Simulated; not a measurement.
# C2PtRb2, PBE: a self-consistent calculation at fixed positions

Program: an electronic-structure code (development build), plane waves with its own PAW datasets. The cell is a slab in vacuum. It was generated, and needn't be a real material.

## Input

Lengths are in Å, energies in eV and positions fractional. Keys for the starting density, mixing and convergence are left out.

```yaml
crystal:
  lattice:
    - [5.444409, 0.0, 0.0]
    - [-2.720026, 4.778329, 0.0]
    - [0.0, 0.0, 12.818149]
  atoms:
    - { symbol: C, position: [0.02284, 0.995742, 0.357909] }
    - { symbol: C, position: [0.966535, 0.002533, 0.042739] }
    - { symbol: Pt, position: [0.978386, 0.011076, 0.189812] }
    - { symbol: Rb, position: [0.313799, 0.649877, 0.327866] }
    - { symbol: Rb, position: [0.661651, 0.333755, 0.084333] }
kpoints:
  mp_grid: { grid: [4, 4, 1], shift: [0.0, 0.0, 0.0] }
magnetization:
  spin_polarized: false
scf:
  occupations: { method: fermi_dirac }
  lower_state_search: "off"
hamiltonian:
  pseudopotentials: { kind: paw }
  xc: pbe
basis:
  ecutwfc: 420
```

## Result

- Free energy: -19552.1349 eV per cell, -3910.4270 eV per atom (its zero depends on the PAW datasets)
- Energy extrapolated to zero smearing: -19551.9921 eV per cell
- Valence electrons: 44
- k-points at the start of the run: 10
- Spin: not polarised

Electrons near each atom are the smooth valence density's integral over a sphere (radii in Å: C 1.06, Pt 1.40, Rb 1.40). The spheres may overlap, only waves up to 11 Å⁻¹ are summed, and the values aren't ionic charges.

| Atom | Electrons |
|---|---|
| C 1 | 3.19 |
| C 2 | 3.44 |
| Pt 3 | 17.08 |
| Rb 4 | 7.45 |
| Rb 5 | 7.46 |

Long-wave Fourier components of the smooth valence density, as its integral over the cell times exp(-iG·r), in electrons:

| h k l | d, Å | Re | Im |
|---|---|---|---|
| 0 0 1 | 12.818 | 11.1 | -32.1 |
| 0 0 2 | 6.409 | -9.90 | -9.63 |
| 0 1 0 | 4.778 | 14.3 | -1.34 |
| 1 0 0 | 4.731 | 15.1 | 1.75 |
| 1 -1 0 | 4.730 | 14.5 | 2.99 |
| 0 1 1 | 4.477 | 6.13 | -19.0 |
| 0 1 -1 | 4.477 | 4.53 | 4.48 |
| 1 0 1 | 4.439 | 3.84 | -3.90 |
| 1 0 -1 | 4.439 | 5.24 | 21.1 |
| 1 -1 1 | 4.437 | 9.45 | -16.8 |
| 1 -1 -1 | 4.437 | 0.83 | 7.01 |
| 0 0 3 | 4.273 | -2.01 | -2.98 |
| 0 1 2 | 3.831 | -15.5 | -12.0 |
| 0 1 -2 | 3.831 | 1.34 | 3.70 |

This state isn't known to be the ground state.
